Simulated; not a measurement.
# BaRhO3, PBEsol: a self-consistent calculation at fixed positions

Program: an electronic-structure code (development build), plane waves with its own PAW datasets. The cell is a known structure type with other elements put in, at an estimated volume. It was generated, and needn't be a real material.

## Input

Lengths are in Å, energies in eV and positions fractional. Keys for the starting density, mixing and convergence are left out.

```yaml
crystal:
  lattice:
    - [4.008482, 0.0, 0.0]
    - [0.0, 4.008482, 0.0]
    - [0.0, 0.0, 4.008482]
  atoms:
    - { symbol: Ba, position: [0.5, 0.5, 0.5] }
    - { symbol: Rh, position: [0.0, 0.0, 0.0] }
    - { symbol: O, position: [0.0, 0.5, 0.0] }
    - { symbol: O, position: [0.5, 0.0, 0.0] }
    - { symbol: O, position: [0.0, 0.0, 0.5] }
kpoints:
  mp_grid: { grid: [5, 5, 5], shift: [0.5, 0.5, 0.5] }
magnetization:
  spin_polarized: false
scf:
  occupations: { method: fermi_dirac }
  lower_state_search: "off"
hamiltonian:
  pseudopotentials: { kind: paw }
  xc: pbesol
basis:
  ecutwfc: 420
```

## Result

- Free energy: -13884.4193 eV per cell, -2776.8839 eV per atom (its zero depends on the PAW datasets)
- Energy extrapolated to zero smearing: -13884.3276 eV per cell
- Valence electrons: 45
- k-points at the start of the run: 10
- Spin: not polarised

Electrons near each atom are the smooth valence density's integral over a sphere (radii in Å: Ba 1.40, Rh 1.40, O 0.95). The spheres may overlap, only waves up to 11 Å⁻¹ are summed, and the values aren't ionic charges.

| Atom | Electrons |
|---|---|
| Ba 1 | 7.43 |
| Rh 2 | 16.73 |
| O 3 | 5.64 |
| O 4 | 5.64 |
| O 5 | 5.64 |

Long-wave Fourier components of the smooth valence density, as its integral over the cell times exp(-iG·r), in electrons:

| h k l | d, Å | Re | Im |
|---|---|---|---|
| 0 0 1 | 4.008 | 12.5 | 0.00 |
| 0 1 0 | 4.008 | 12.5 | 0.00 |
| 1 0 0 | 4.008 | 12.5 | 0.00 |
| 0 1 1 | 2.834 | 8.74 | 0.00 |
| 0 1 -1 | 2.834 | 8.74 | 0.00 |
| 1 0 1 | 2.834 | 8.74 | 0.00 |
| 1 0 -1 | 2.834 | 8.74 | 0.00 |
| 1 1 0 | 2.834 | 8.74 | 0.00 |
| 1 -1 0 | 2.834 | 8.74 | 0.00 |
| 1 1 1 | 2.314 | -4.39 | 0.00 |
| 1 1 -1 | 2.314 | -4.39 | 0.00 |
| 1 -1 1 | 2.314 | -4.39 | 0.00 |
| 1 -1 -1 | 2.314 | -4.39 | 0.00 |
| 0 0 2 | 2.004 | 16.5 | 0.00 |

This state isn't known to be the ground state.
